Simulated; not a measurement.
# I2Ca2O4H8, r2SCAN: a self-consistent calculation at fixed positions

Program: an electronic-structure code (development build), plane waves with its own PAW datasets. The cell is a known structure type with other elements put in, at an estimated volume. It was generated, and needn't be a real material.

## Input

Lengths are in Å, energies in eV and positions fractional. Keys for the starting density, mixing and convergence are left out.

```yaml
crystal:
  lattice:
    - [6.097718, 0.0, 0.0]
    - [-3.03552, 6.602735, 0.0]
    - [-1.06296, -3.16514, 6.474805]
  atoms:
    - { symbol: I, position: [0.13488, 0.877, 0.22314] }
    - { symbol: I, position: [0.86512, 0.123, 0.77686] }
    - { symbol: Ca, position: [0.81825, 0.64198, 0.48136] }
    - { symbol: Ca, position: [0.18175, 0.35802, 0.51864] }
    - { symbol: O, position: [0.38251, 0.51221, 0.2879] }
    - { symbol: O, position: [0.61749, 0.48779, 0.7121] }
    - { symbol: O, position: [0.21524, 0.7204, 0.71123] }
    - { symbol: O, position: [0.78476, 0.2796, 0.28877] }
    - { symbol: H, position: [0.382028, 0.848174, 0.733314] }
    - { symbol: H, position: [0.617972, 0.151826, 0.266686] }
    - { symbol: H, position: [0.210063, 0.74433, 0.852573] }
    - { symbol: H, position: [0.789937, 0.25567, 0.147427] }
    - { symbol: H, position: [0.274529, 0.378016, 0.152909] }
    - { symbol: H, position: [0.725471, 0.621984, 0.847091] }
    - { symbol: H, position: [0.34703, 0.632456, 0.283509] }
    - { symbol: H, position: [0.65297, 0.367544, 0.716491] }
kpoints:
  mp_grid: { grid: [4, 3, 3], shift: [0.0, 0.5, 0.5] }
magnetization:
  spin_polarized: false
scf:
  occupations: { method: gaussian, width: 0.0873 }
  lower_state_search: "off"
hamiltonian:
  pseudopotentials: { kind: paw }
  xc: r2scan
basis:
  ecutwfc: 500
```

## Result

- Free energy: -21107.1984 eV per cell, -1319.1999 eV per atom (its zero depends on the PAW datasets)
- Energy extrapolated to zero smearing: -21107.1826 eV per cell
- Valence electrons: 86
- k-points at the start of the run: 19
- Spin: not polarised

Electrons near each atom are the smooth valence density's integral over a sphere (radii in Å: I 1.40, Ca 1.40, O 0.95, H 0.66). The spheres may overlap, only waves up to 11 Å⁻¹ are summed, and the values aren't ionic charges.

| Atom | Electrons |
|---|---|
| I 1 | 15.11 |
| I 2 | 15.11 |
| Ca 3 | 8.42 |
| Ca 4 | 8.42 |
| O 5 | 6.00 |
| O 6 | 6.00 |
| O 7 | 6.00 |
| O 8 | 6.00 |
| H 9 | 0.98 |
| H 10 | 0.98 |
| H 11 | 0.98 |
| H 12 | 0.98 |
| H 13 | 0.97 |
| H 14 | 0.97 |
| H 15 | 0.97 |
| H 16 | 0.97 |

Long-wave Fourier components of the smooth valence density, as its integral over the cell times exp(-iG·r), in electrons:

| h k l | d, Å | Re | Im |
|---|---|---|---|
| 0 0 1 | 6.475 | -15.5 | 0.00 |
| 0 1 0 | 5.932 | -3.78 | 0.00 |
| 0 1 -1 | 5.832 | 6.65 | 0.00 |
| 1 -1 0 | 5.523 | 0.15 | 0.00 |
| 1 0 0 | 5.224 | 17.5 | 0.00 |
| 1 0 -1 | 4.951 | 14.2 | 0.00 |
| 1 -1 1 | 4.325 | -23.1 | 0.00 |
| 1 -1 -1 | 4.089 | 11.3 | 0.00 |
| 0 1 1 | 3.648 | 20.1 | 0.00 |
| 0 1 -2 | 3.578 | -18.1 | 0.00 |
| 1 1 -1 | 3.566 | 10.3 | 0.00 |
| 1 0 1 | 3.531 | -14.2 | 0.00 |
| 1 -2 1 | 3.459 | -24.4 | 0.00 |
| 1 -2 0 | 3.415 | -33.8 | 0.00 |

This state isn't known to be the ground state.
